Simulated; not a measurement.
# Ir2Sr3, PBE: a self-consistent calculation at fixed positions

Program: an electronic-structure code (development build), plane waves with its own PAW datasets. The system is an isolated atom, molecule or cluster in a periodic box.

## Input

Lengths are in Å, energies in eV and positions fractional. Keys for the starting density, mixing and convergence are left out.

```yaml
crystal:
  lattice:
    - [11.577783, 0.0, 0.0]
    - [0.0, 9.639398, 0.0]
    - [0.0, 0.0, 10.746058]
  atoms:
    - { symbol: Ir, position: [0.441498093, 0.489156984, 0.671569032], spin: 1 }
    - { symbol: Ir, position: [0.639288404, 0.394348181, 0.596139593], spin: 1 }
    - { symbol: Sr, position: [0.304837131, 0.633863203, 0.478352765] }
    - { symbol: Sr, position: [0.442944671, 0.366136797, 0.412266487] }
    - { symbol: Sr, position: [0.695162869, 0.447206724, 0.328430968] }
kpoints:
  mp_grid: { grid: [1, 1, 1], shift: [0.0, 0.0, 0.0] }
magnetization:
  spin_polarized: true
scf:
  occupations: { method: fermi_dirac }
hamiltonian:
  pseudopotentials: { kind: paw }
  xc: pbe
basis:
  ecutwfc: 420
```

## Result

- Free energy: -34493.7764 eV per cell, -6898.7553 eV per atom (its zero depends on the PAW datasets)
- Energy extrapolated to zero smearing: -34493.7058 eV per cell
- Valence electrons: 64
- k-points at the start of the run: 1
- Spin: collinear
- Total spin moment of the cell: about 2.0 μB

Electrons near each atom are the smooth valence density's integral over a sphere (radii in Å: Ir 1.40, Sr 1.40). The spheres may overlap, only waves up to 11 Å⁻¹ are summed, and the values aren't ionic charges. The spin moments are the program's own, from other spheres that don't overlap.

| Atom | Electrons | Spin moment, μB |
|---|---|---|
| Ir 1 | 15.66 | 0.91 |
| Ir 2 | 15.65 | 0.92 |
| Sr 3 | 8.04 | -0.02 |
| Sr 4 | 8.13 | -0.06 |
| Sr 5 | 8.03 | -0.03 |

Long-wave Fourier components of the smooth valence density, as its integral over the cell times exp(-iG·r), in electrons:

| h k l | d, Å | Re | Im |
|---|---|---|---|
| 1 0 0 | 11.578 | -41.1 | 3.56 |
| 0 0 1 | 10.746 | -42.4 | 10.1 |
| 0 1 0 | 9.639 | -49.5 | -14.1 |
| 1 0 1 | 7.876 | 28.9 | -12.5 |
| 1 0 -1 | 7.876 | 24.0 | 10.8 |
| 1 1 0 | 7.408 | 45.6 | 7.88 |
| 1 -1 0 | 7.408 | 19.3 | -15.6 |
| 0 1 1 | 7.176 | 33.1 | -1.08 |
| 0 1 -1 | 7.176 | 29.9 | 19.0 |
| 1 1 1 | 6.099 | -35.3 | 6.51 |
| 1 1 -1 | 6.099 | -25.7 | -19.8 |
| 1 -1 1 | 6.099 | -12.8 | 19.7 |
| 1 -1 -1 | 6.099 | -6.55 | 0.53 |
| 2 0 0 | 5.789 | 2.53 | 0.28 |

This state isn't known to be the ground state.
